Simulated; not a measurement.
# Nb4Re4Si4, PBE: a self-consistent calculation at fixed positions

Program: an electronic-structure code (development build), plane waves with its own PAW datasets. The cell is a known structure type with other elements put in, then strained and with its atoms displaced. It was generated, and needn't be a real material.

## Input

Lengths are in Å, energies in eV and positions fractional. Keys for the starting density, mixing and convergence are left out.

```yaml
crystal:
  lattice:
    - [6.366765, 0.0292, 0.125898]
    - [0.017385, 3.833531, -0.028871]
    - [0.144456, -0.05564, 7.330945]
  atoms:
    - { symbol: Nb, position: [0.010258, 0.2197, 0.179385] }
    - { symbol: Nb, position: [0.466186, 0.800386, 0.670629] }
    - { symbol: Nb, position: [0.522507, 0.188557, 0.340718] }
    - { symbol: Nb, position: [0.979936, 0.759715, 0.838242] }
    - { symbol: Re, position: [0.159603, 0.238248, 0.591386] }
    - { symbol: Re, position: [0.366611, 0.717245, 0.063244] }
    - { symbol: Re, position: [0.642938, 0.203531, 0.938953] }
    - { symbol: Re, position: [0.843448, 0.774391, 0.434297] }
    - { symbol: Si, position: [0.797253, 0.213925, 0.623329] }
    - { symbol: Si, position: [0.766275, 0.700547, 0.124026] }
    - { symbol: Si, position: [0.25933, 0.293511, 0.869576] }
    - { symbol: Si, position: [0.243018, 0.772519, 0.381022] }
kpoints:
  mp_grid: { grid: [3, 5, 3], shift: [0.5, 0.0, 0.0] }
magnetization:
  spin_polarized: false
scf:
  occupations: { method: fermi_dirac }
  lower_state_search: "off"
hamiltonian:
  pseudopotentials: { kind: paw }
  xc: pbe
basis:
  ecutwfc: 420
```

## Result

- Free energy: -64226.1129 eV per cell, -5352.1761 eV per atom (its zero depends on the PAW datasets)
- Energy extrapolated to zero smearing: -64225.9504 eV per cell
- Valence electrons: 128
- k-points at the start of the run: 23
- Spin: not polarised

Electrons near each atom are the smooth valence density's integral over a sphere (radii in Å: Nb 1.40, Re 1.40, Si 1.40). The spheres may overlap, only waves up to 11 Å⁻¹ are summed, and the values aren't ionic charges.

| Atom | Electrons |
|---|---|
| Nb 1 | 11.47 |
| Nb 2 | 11.54 |
| Nb 3 | 11.50 |
| Nb 4 | 11.55 |
| Re 5 | 14.28 |
| Re 6 | 13.95 |
| Re 7 | 13.96 |
| Re 8 | 14.16 |
| Si 9 | 4.49 |
| Si 10 | 4.35 |
| Si 11 | 4.62 |
| Si 12 | 4.20 |

Long-wave Fourier components of the smooth valence density, as its integral over the cell times exp(-iG·r), in electrons:

| h k l | d, Å | Re | Im |
|---|---|---|---|
| 0 0 1 | 7.326 | 0.35 | 1.73 |
| 1 0 0 | 6.363 | -1.17 | 0.12 |
| 1 0 1 | 4.901 | -2.38 | 1.12 |
| 1 0 -1 | 4.713 | -10.5 | 0.17 |
| 0 1 0 | 3.833 | 10.9 | 0.49 |
| 0 0 2 | 3.663 | 8.20 | -0.42 |
| 0 1 -1 | 3.418 | 1.85 | 0.25 |
| 0 1 1 | 3.375 | -10.1 | 1.06 |
| 1 1 0 | 3.297 | -3.08 | 3.43 |
| 1 -1 0 | 3.269 | -1.74 | 4.56 |
| 1 0 2 | 3.230 | -23.8 | 2.03 |
| 2 0 0 | 3.181 | 12.6 | 3.30 |
| 1 0 -2 | 3.122 | 16.0 | 3.28 |
| 1 -1 1 | 3.024 | -16.2 | 1.98 |

This state isn't known to be the ground state.
